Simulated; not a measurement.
# Dy4As4Te4, LDA: a self-consistent calculation at fixed positions

Program: an electronic-structure code (development build), plane waves with its own PAW datasets. The cell is strained, with displaced atoms. It was generated, and needn't be a real material.

## Input

Lengths are in Å, energies in eV and positions fractional. Keys for the starting density, mixing and convergence are left out.

```yaml
crystal:
  lattice:
    - [7.582072, -0.007878, 0.000164]
    - [-0.00423, 4.060008, 0.000574]
    - [0.000216, 0.001401, 9.912331]
  atoms:
    - { symbol: Dy, position: [0.232234, 0.245636, 0.336791] }
    - { symbol: Dy, position: [0.264823, 0.75118, 0.84173] }
    - { symbol: Dy, position: [0.72909, 0.256172, 0.156506] }
    - { symbol: Dy, position: [0.783521, 0.761488, 0.661333] }
    - { symbol: As, position: [0.095398, 0.255888, 0.040945] }
    - { symbol: As, position: [0.409606, 0.751408, 0.537386] }
    - { symbol: As, position: [0.59946, 0.245728, 0.459039] }
    - { symbol: As, position: [0.896229, 0.755547, 0.958953] }
    - { symbol: Te, position: [0.087778, 0.236065, 0.648039] }
    - { symbol: Te, position: [0.409125, 0.747373, 0.159789] }
    - { symbol: Te, position: [0.585031, 0.252183, 0.8511] }
    - { symbol: Te, position: [0.912773, 0.761661, 0.354118] }
kpoints:
  mp_grid: { grid: [3, 5, 2], shift: [0.5, 0.5, 0.0] }
magnetization:
  spin_polarized: false
scf:
  occupations: { method: fermi_dirac }
  lower_state_search: "off"
hamiltonian:
  pseudopotentials: { kind: paw }
  xc: lda
basis:
  ecutwfc: 420
```

## Result

- Free energy: -87966.4882 eV per cell, -7330.5407 eV per atom (its zero depends on the PAW datasets)
- Energy extrapolated to zero smearing: -87964.9455 eV per cell
- Valence electrons: 204
- k-points at the start of the run: 16
- Spin: not polarised

Electrons near each atom are the smooth valence density's integral over a sphere (radii in Å: Dy 1.40, As 1.40, Te 1.40). The spheres may overlap, only waves up to 11 Å⁻¹ are summed, and the values aren't ionic charges.

| Atom | Electrons |
|---|---|
| Dy 1 | 17.92 |
| Dy 2 | 17.88 |
| Dy 3 | 17.89 |
| Dy 4 | 17.90 |
| As 5 | 13.97 |
| As 6 | 13.97 |
| As 7 | 13.98 |
| As 8 | 13.98 |
| Te 9 | 14.21 |
| Te 10 | 14.21 |
| Te 11 | 14.18 |
| Te 12 | 14.19 |

Long-wave Fourier components of the smooth valence density, as its integral over the cell times exp(-iG·r), in electrons:

| h k l | d, Å | Re | Im |
|---|---|---|---|
| 0 0 1 | 9.912 | -0.25 | -0.77 |
| 1 0 0 | 7.582 | 1.36 | 0.39 |
| 1 0 1 | 6.022 | 8.80 | 2.51 |
| 1 0 -1 | 6.022 | 11.0 | -2.13 |
| 0 0 2 | 4.956 | 0.38 | 0.92 |
| 1 0 2 | 4.149 | 18.3 | 0.85 |
| 1 0 -2 | 4.148 | -17.7 | 4.47 |
| 0 1 0 | 4.060 | 2.96 | -0.02 |
| 2 0 0 | 3.791 | -20.0 | 1.89 |
| 0 1 1 | 3.757 | -26.9 | 0.34 |
| 0 1 -1 | 3.757 | 21.5 | -2.53 |
| 1 -1 0 | 3.582 | 1.94 | -0.96 |
| 1 1 0 | 3.576 | 1.52 | 1.95 |
| 2 0 1 | 3.541 | 5.28 | -0.86 |

This state isn't known to be the ground state.
